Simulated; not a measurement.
# Si2ThOs2, PBE: a self-consistent calculation at fixed positions

Program: an electronic-structure code (development build), plane waves with its own PAW datasets. The cell is a known structure type with other elements put in, then strained and with its atoms displaced. It was generated, and needn't be a real material.

## Input

Lengths are in Å, energies in eV and positions fractional. Keys for the starting density, mixing and convergence are left out.

```yaml
crystal:
  lattice:
    - [-0.044012, 4.072808, -0.099265]
    - [4.132586, -0.044012, 0.070652]
    - [1.96186, 2.130207, -4.968085]
  atoms:
    - { symbol: Si, position: [0.388144, 0.374231, 0.242086] }
    - { symbol: Si, position: [0.631043, 0.616091, 0.751752] }
    - { symbol: Th, position: [0.990599, 0.009057, 0.991336] }
    - { symbol: Os, position: [0.748638, 0.250875, 0.487732] }
    - { symbol: Os, position: [0.285915, 0.761642, 0.493009] }
kpoints:
  mp_grid: { grid: [5, 5, 4], shift: [0.5, 0.0, 0.5] }
magnetization:
  spin_polarized: false
scf:
  occupations: { method: fermi_dirac }
  lower_state_search: "off"
hamiltonian:
  pseudopotentials: { kind: paw }
  xc: pbe
basis:
  ecutwfc: 420
```

## Result

- Free energy: -37277.7159 eV per cell, -7455.5432 eV per atom (its zero depends on the PAW datasets)
- Energy extrapolated to zero smearing: -37277.6719 eV per cell
- Valence electrons: 52
- k-points at the start of the run: 50
- Spin: not polarised

Electrons near each atom are the smooth valence density's integral over a sphere (radii in Å: Si 1.40, Th 1.40, Os 1.40). The spheres may overlap, only waves up to 11 Å⁻¹ are summed, and the values aren't ionic charges.

| Atom | Electrons |
|---|---|
| Si 1 | 4.24 |
| Si 2 | 4.14 |
| Th 3 | 8.63 |
| Os 4 | 15.22 |
| Os 5 | 15.22 |

Long-wave Fourier components of the smooth valence density, as its integral over the cell times exp(-iG·r), in electrons:

| h k l | d, Å | Re | Im |
|---|---|---|---|
| 0 0 1 | 4.947 | -17.9 | -1.15 |
| 0 1 0 | 3.857 | 3.88 | -0.46 |
| 1 0 1 | 3.827 | 6.11 | 0.64 |
| 0 1 1 | 3.768 | 1.98 | -0.17 |
| 1 0 0 | 3.702 | 0.43 | 0.78 |
| 1 -1 0 | 2.928 | -12.1 | 1.47 |
| 1 1 1 | 2.870 | -11.7 | 1.70 |
| 1 0 2 | 2.623 | 1.36 | 0.42 |
| 0 1 -1 | 2.620 | 3.43 | -0.27 |
| 1 -1 1 | 2.586 | 17.9 | 0.32 |
| 0 1 2 | 2.537 | 4.35 | 0.27 |
| 1 0 -1 | 2.505 | 4.63 | -0.29 |
| 1 1 2 | 2.494 | 16.6 | -0.14 |
| 0 0 2 | 2.474 | 15.3 | 1.93 |

This state isn't known to be the ground state.
